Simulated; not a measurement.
# HoF3Cu, PBE0: a self-consistent calculation at fixed positions

Program: an electronic-structure code (development build), plane waves with its own PAW datasets. The cell is a known structure type with other elements put in, at an estimated volume. It was generated, and needn't be a real material.

## Input

Lengths are in Å, energies in eV and positions fractional. Keys for the starting density, mixing and convergence are left out.

```yaml
crystal:
  lattice:
    - [3.945407, 0.0, 0.0]
    - [0.0, 3.945407, 0.0]
    - [0.0, 0.0, 3.945407]
  atoms:
    - { symbol: Ho, position: [0.0, 0.0, 0.0], spin: 4.0 }
    - { symbol: F, position: [0.0, 0.5, 0.5], spin: 0.0 }
    - { symbol: F, position: [0.5, 0.0, 0.5], spin: 0.0 }
    - { symbol: F, position: [0.5, 0.5, 0.0], spin: 0.0 }
    - { symbol: Cu, position: [0.5, 0.5, 0.5], spin: 1.0 }
kpoints:
  mp_grid: { grid: [5, 5, 5], shift: [0, 0, 0] }
magnetization:
  spin_polarized: true
scf:
  occupations: { method: gaussian, width: 0.0414 }
hamiltonian:
  pseudopotentials: { kind: paw }
  xc: pbe0
basis:
  ecutwfc: 420
```

## Result

- Free energy: -20369.2315 eV per cell, -4073.8463 eV per atom (its zero depends on the PAW datasets)
- Energy extrapolated to zero smearing: -20369.2315 eV per cell
- Valence electrons: 61
- k-points at the start of the run: 10
- Spin: collinear
- Total spin moment of the cell: about 3.0 μB

Electrons near each atom are the smooth valence density's integral over a sphere (radii in Å: Ho 1.40, F 0.96, Cu 1.40). The spheres may overlap, only waves up to 11 Å⁻¹ are summed, and the values aren't ionic charges. The spin moments are the program's own, from other spheres that don't overlap.

| Atom | Electrons | Spin moment, μB |
|---|---|---|
| Ho 1 | 18.80 | 3.00 |
| F 2 | 6.79 | 0.00 |
| F 3 | 6.79 | 0.00 |
| F 4 | 6.79 | 0.00 |
| Cu 5 | 19.47 | 0.00 |

Long-wave Fourier components of the smooth valence density, as its integral over the cell times exp(-iG·r), in electrons:

| h k l | d, Å | Re | Im |
|---|---|---|---|
| 0 0 1 | 3.945 | -6.54 | 0.00 |
| 0 1 0 | 3.945 | -6.54 | 0.00 |
| 1 0 0 | 3.945 | -6.54 | 0.00 |
| 0 1 1 | 2.790 | 22.1 | 0.00 |
| 0 1 -1 | 2.790 | 22.1 | 0.00 |
| 1 0 1 | 2.790 | 22.1 | 0.00 |
| 1 0 -1 | 2.790 | 22.1 | 0.00 |
| 1 1 0 | 2.790 | 22.1 | 0.00 |
| 1 -1 0 | 2.790 | 22.1 | 0.00 |
| 1 1 1 | 2.278 | 12.0 | 0.00 |
| 1 1 -1 | 2.278 | 12.0 | 0.00 |
| 1 -1 1 | 2.278 | 12.0 | 0.00 |
| 1 -1 -1 | 2.278 | 12.0 | 0.00 |
| 0 0 2 | 1.973 | 32.8 | 0.00 |

This state isn't known to be the ground state. A hybrid can settle in a wrong state on a partly filled d or f shell, so these values are doubtful.
